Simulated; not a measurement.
# La2Ni10, PBE: a self-consistent calculation at fixed positions

Program: an electronic-structure code (development build), plane waves with its own PAW datasets. The cell matches entry 4031653 of the Crystallography Open Database, at 1.020 times its volume per atom.

## Input

Lengths are in Å, energies in eV and positions fractional. Keys for the starting density, mixing and convergence are left out.

```yaml
crystal:
  lattice:
    - [2.52046405, 4.3655766, 0.0]
    - [-2.52046405, 4.3655766, 4.00918862]
    - [5.04092809, 0.0, 4.00918862]
  atoms:
    - { symbol: La, position: [0.0, 0.0, 0.0], spin: 0.0 }
    - { symbol: La, position: [0.5, 0.5, 0.5], spin: 0.0 }
    - { symbol: Ni, position: [0.0, 0.6667, 0.3333], spin: 2.0 }
    - { symbol: Ni, position: [0.5, 0.1667, 0.8333], spin: 2.0 }
    - { symbol: Ni, position: [0.49995, 0.83335, 0.16665], spin: 2.0 }
    - { symbol: Ni, position: [0.99995, 0.33335, 0.66665], spin: 2.0 }
    - { symbol: Ni, position: [0.0, 0.0, 0.5], spin: 2.0 }
    - { symbol: Ni, position: [0.5, 0.5, 0.0], spin: 2.0 }
    - { symbol: Ni, position: [0.25, 0.25, 0.25], spin: 2.0 }
    - { symbol: Ni, position: [0.75, 0.75, 0.75], spin: 2.0 }
    - { symbol: Ni, position: [0.0, 0.5, 0.0], spin: 2.0 }
    - { symbol: Ni, position: [0.5, 0.0, 0.5], spin: 2.0 }
kpoints:
  mp_grid: { grid: [4, 3, 3], shift: [0.0, 0.0, 0.0] }
magnetization:
  spin_polarized: true
scf:
  occupations: { method: gaussian, width: 0.2026 }
hamiltonian:
  pseudopotentials: { kind: paw }
  xc: pbe
basis:
  ecutwfc: 420
```

## Result

- Free energy: -70900.8274 eV per cell, -5908.4023 eV per atom (its zero depends on the PAW datasets)
- Energy extrapolated to zero smearing: -70900.6962 eV per cell
- Valence electrons: 202
- k-points at the start of the run: 19
- Spin: collinear

Electrons near each atom are the smooth valence density's integral over a sphere (radii in Å: La 1.40, Ni 1.38). The spheres may overlap, only waves up to 11 Å⁻¹ are summed, and the values aren't ionic charges. The spin moments are the program's own, from other spheres that don't overlap.

| Atom | Electrons | Spin moment, μB |
|---|---|---|
| La 1 | 8.35 | -0.04 |
| La 2 | 8.35 | -0.04 |
| Ni 3 | 17.84 | 0.24 |
| Ni 4 | 17.84 | 0.24 |
| Ni 5 | 17.84 | 0.24 |
| Ni 6 | 17.84 | 0.24 |
| Ni 7 | 17.82 | 0.30 |
| Ni 8 | 17.82 | 0.30 |
| Ni 9 | 17.82 | 0.31 |
| Ni 10 | 17.82 | 0.31 |
| Ni 11 | 17.82 | 0.30 |
| Ni 12 | 17.82 | 0.30 |

Long-wave Fourier components of the smooth valence density, as its integral over the cell times exp(-iG·r), in electrons:

| h k l | d, Å | Re | Im |
|---|---|---|---|
| 1 1 0 | 4.366 | -49.4 | 0.00 |
| 1 0 1 | 4.366 | -49.4 | -0.01 |
| 0 1 -1 | 4.366 | -49.4 | 0.01 |
| 0 1 1 | 4.009 | -18.3 | 0.00 |
| 1 2 1 | 2.953 | 7.83 | 0.00 |
| 1 0 -1 | 2.953 | 7.83 | 0.00 |
| 1 1 2 | 2.953 | 7.81 | -0.01 |
| 1 -1 0 | 2.953 | 7.81 | -0.01 |
| 0 0 2 | 2.953 | 7.82 | -0.01 |
| 0 2 0 | 2.953 | 7.82 | 0.01 |
| 2 1 1 | 2.521 | 30.2 | 0.02 |
| 1 2 -1 | 2.521 | 30.2 | -0.02 |
| 1 -1 2 | 2.521 | 30.2 | 0.03 |
| 2 2 0 | 2.183 | 48.5 | 0.00 |

This state isn't known to be the ground state.
